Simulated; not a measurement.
# Cm2Cl6, PBE: a self-consistent calculation at fixed positions

Program: an electronic-structure code (development build), plane waves with its own PAW datasets. The cell matches entry 4031518 of the Crystallography Open Database, at 1.038 times its volume per atom.

## Input

Lengths are in Å, energies in eV and positions fractional. Keys for the starting density, mixing and convergence are left out.

```yaml
crystal:
  lattice:
    - [3.733038, 6.46581, 0.0]
    - [-3.733038, 6.46581, 0.0]
    - [0.0, 0.0, 4.237083]
  atoms:
    - { symbol: Cm, position: [0.3333, 0.3334, 0.25] }
    - { symbol: Cm, position: [0.6666, 0.6667, 0.75] }
    - { symbol: Cl, position: [0.3882, 0.9136, 0.25] }
    - { symbol: Cl, position: [0.0864, 0.3018, 0.75] }
    - { symbol: Cl, position: [0.6982, 0.3882, 0.25] }
    - { symbol: Cl, position: [0.6118, 0.0864, 0.75] }
    - { symbol: Cl, position: [0.9136, 0.6982, 0.25] }
    - { symbol: Cl, position: [0.3018, 0.6118, 0.75] }
kpoints:
  mp_grid: { grid: [3, 3, 4], shift: [0.0, 0.0, 0.0] }
magnetization:
  spin_polarized: false
scf:
  occupations: { method: fermi_dirac }
  lower_state_search: "off"
hamiltonian:
  pseudopotentials: { kind: paw }
  xc: pbe
basis:
  ecutwfc: 420
```

## Result

- Free energy: -38871.9362 eV per cell, -4858.9920 eV per atom (its zero depends on the PAW datasets)
- Energy extrapolated to zero smearing: -38871.1361 eV per cell
- Valence electrons: 78
- k-points at the start of the run: 15
- Spin: not polarised

Electrons near each atom are the smooth valence density's integral over a sphere (radii in Å: Cm 1.40, Cl 1.28). The spheres may overlap, only waves up to 11 Å⁻¹ are summed, and the values aren't ionic charges.

| Atom | Electrons |
|---|---|
| Cm 1 | 15.26 |
| Cm 2 | 15.26 |
| Cl 3 | 6.21 |
| Cl 4 | 6.21 |
| Cl 5 | 6.22 |
| Cl 6 | 6.21 |
| Cl 7 | 6.21 |
| Cl 8 | 6.22 |

Long-wave Fourier components of the smooth valence density, as its integral over the cell times exp(-iG·r), in electrons:

| h k l | d, Å | Re | Im |
|---|---|---|---|
| 0 1 0 | 6.466 | -17.8 | 0.00 |
| 1 0 0 | 6.466 | -17.8 | 0.00 |
| 1 1 0 | 6.466 | -17.8 | 0.00 |
| 1 -1 0 | 3.733 | 12.9 | 0.01 |
| 1 2 0 | 3.733 | 12.9 | -0.01 |
| 2 1 0 | 3.733 | 12.9 | 0.01 |
| 0 1 1 | 3.544 | -12.1 | 0.01 |
| 0 1 -1 | 3.544 | 12.1 | -0.01 |
| 1 0 1 | 3.544 | -12.1 | -0.01 |
| 1 0 -1 | 3.544 | 12.1 | 0.01 |
| 1 1 1 | 3.544 | 12.1 | 0.00 |
| 1 1 -1 | 3.544 | -12.1 | 0.00 |
| 0 2 0 | 3.233 | -11.4 | 0.01 |
| 2 0 0 | 3.233 | -11.4 | -0.01 |

This state isn't known to be the ground state.
